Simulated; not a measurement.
# Dy3Mg3Au3, PBE: a self-consistent calculation at fixed positions

Program: an electronic-structure code (development build), plane waves with its own PAW datasets. The cell is a known structure type with other elements put in, then strained and with its atoms displaced. It was generated, and needn't be a real material.

## Input

Lengths are in Å, energies in eV and positions fractional. Keys for the starting density, mixing and convergence are left out.

```yaml
crystal:
  lattice:
    - [7.635559, 0.013208, 0.004918]
    - [-3.806341, 6.575185, 0.016525]
    - [0.002684, 0.011961, 4.170801]
  atoms:
    - { symbol: Dy, position: [0.568293, 0.995116, 0.034477] }
    - { symbol: Dy, position: [0.422484, 0.417805, 0.996874] }
    - { symbol: Dy, position: [0.948926, 0.552103, 0.00041] }
    - { symbol: Mg, position: [0.258561, 0.998351, 0.493373] }
    - { symbol: Mg, position: [0.767246, 0.756739, 0.427926] }
    - { symbol: Mg, position: [0.030244, 0.240966, 0.508299] }
    - { symbol: Au, position: [0.337891, 0.672879, 0.518456] }
    - { symbol: Au, position: [0.680275, 0.331701, 0.489981] }
    - { symbol: Au, position: [0.982088, 0.990143, 0.969701] }
kpoints:
  mp_grid: { grid: [3, 3, 4], shift: [0.5, 0.5, 0.0] }
magnetization:
  spin_polarized: false
scf:
  occupations: { method: fermi_dirac }
  lower_state_search: "off"
hamiltonian:
  pseudopotentials: { kind: paw }
  xc: pbe
basis:
  ecutwfc: 420
```

## Result

- Free energy: -77030.5009 eV per cell, -8558.9445 eV per atom (its zero depends on the PAW datasets)
- Energy extrapolated to zero smearing: -77029.3077 eV per cell
- Valence electrons: 147
- k-points at the start of the run: 19
- Spin: not polarised

Electrons near each atom are the smooth valence density's integral over a sphere (radii in Å: Dy 1.40, Mg 1.40, Au 1.40). The spheres may overlap, only waves up to 11 Å⁻¹ are summed, and the values aren't ionic charges.

| Atom | Electrons |
|---|---|
| Dy 1 | 17.90 |
| Dy 2 | 17.87 |
| Dy 3 | 17.92 |
| Mg 4 | 8.99 |
| Mg 5 | 9.09 |
| Mg 6 | 9.03 |
| Au 7 | 17.89 |
| Au 8 | 17.97 |
| Au 9 | 17.94 |

Long-wave Fourier components of the smooth valence density, as its integral over the cell times exp(-iG·r), in electrons:

| h k l | d, Å | Re | Im |
|---|---|---|---|
| 1 0 0 | 6.615 | -4.81 | 5.80 |
| 1 -1 0 | 6.595 | -3.16 | -2.57 |
| 0 1 0 | 6.582 | -3.81 | -1.12 |
| 0 0 1 | 4.171 | 7.28 | -2.94 |
| 2 -1 0 | 3.818 | 26.2 | -14.7 |
| 1 1 0 | 3.810 | 12.2 | 4.09 |
| 1 -2 0 | 3.799 | 16.3 | 12.4 |
| 1 0 1 | 3.534 | 12.5 | 11.1 |
| 0 1 1 | 3.532 | 7.34 | -2.09 |
| 1 -1 -1 | 3.528 | 11.6 | -4.09 |
| 1 -1 1 | 3.522 | 8.09 | -0.03 |
| 1 0 -1 | 3.522 | -0.05 | 1.92 |
| 0 1 -1 | 3.514 | 3.87 | 0.78 |
| 2 0 0 | 3.307 | 18.1 | 13.2 |

This state isn't known to be the ground state.
